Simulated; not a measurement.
# Fe2Rb2S4, r2SCAN: a self-consistent calculation at fixed positions

Program: an electronic-structure code (development build), plane waves with its own PAW datasets. The cell matches entry 1008342 of the Crystallography Open Database, at 1.042 times its volume per atom.

## Input

Lengths are in Å, energies in eV and positions fractional. Keys for the starting density, mixing and convergence are left out.

```yaml
crystal:
  lattice:
    - [3.64443274, 5.89020225, 0.0]
    - [3.64443274, -5.89020225, 0.0]
    - [2.08208688, 0.0, -5.10201319]
  atoms:
    - { symbol: Fe, position: [0.0, 0.0, 0.75] }
    - { symbol: Fe, position: [0.0, 0.0, 0.25] }
    - { symbol: Rb, position: [0.354, 0.646, 0.75] }
    - { symbol: Rb, position: [0.646, 0.354, 0.25] }
    - { symbol: S, position: [0.299, 0.079, 0.93] }
    - { symbol: S, position: [0.921, 0.701, 0.57] }
    - { symbol: S, position: [0.701, 0.921, 0.07] }
    - { symbol: S, position: [0.079, 0.299, 0.43] }
kpoints:
  mp_grid: { grid: [3, 3, 4], shift: [0.0, 0.0, 0.5] }
magnetization:
  spin_polarized: false
scf:
  occupations: { method: fermi_dirac }
  lower_state_search: "off"
hamiltonian:
  pseudopotentials: { kind: paw }
  xc: r2scan
basis:
  ecutwfc: 500
```

## Result

- Free energy: -19155.7310 eV per cell, -2394.4664 eV per atom (its zero depends on the PAW datasets)
- Energy extrapolated to zero smearing: -19155.5674 eV per cell
- Valence electrons: 74
- k-points at the start of the run: 12
- Spin: not polarised

Electrons near each atom are the smooth valence density's integral over a sphere (radii in Å: Fe 1.40, Rb 1.40, S 1.32). The spheres may overlap, only waves up to 11 Å⁻¹ are summed, and the values aren't ionic charges.

| Atom | Electrons |
|---|---|
| Fe 1 | 15.83 |
| Fe 2 | 15.83 |
| Rb 3 | 7.45 |
| Rb 4 | 7.45 |
| S 5 | 5.30 |
| S 6 | 5.30 |
| S 7 | 5.30 |
| S 8 | 5.30 |

Long-wave Fourier components of the smooth valence density, as its integral over the cell times exp(-iG·r), in electrons:

| h k l | d, Å | Re | Im |
|---|---|---|---|
| 1 -1 0 | 5.890 | 28.9 | 0.00 |
| 0 1 0 | 5.856 | 26.0 | 0.00 |
| 1 0 0 | 5.856 | 26.0 | 0.00 |
| 0 1 1 | 4.681 | -2.28 | 0.00 |
| 1 0 1 | 4.681 | 2.28 | 0.00 |
| 1 -1 1 | 3.857 | -4.29 | 0.00 |
| 1 -1 -1 | 3.857 | 4.29 | 0.00 |
| 1 -2 0 | 3.394 | 30.7 | 0.00 |
| 2 -1 0 | 3.394 | 30.7 | 0.00 |
| 1 1 0 | 3.374 | 24.8 | 0.00 |
| 0 1 -1 | 3.342 | 15.4 | 0.00 |
| 1 0 -1 | 3.342 | -15.4 | 0.00 |
| 1 -2 -1 | 3.112 | 3.34 | 0.00 |
| 2 -1 1 | 3.112 | -3.34 | 0.00 |

This state isn't known to be the ground state.
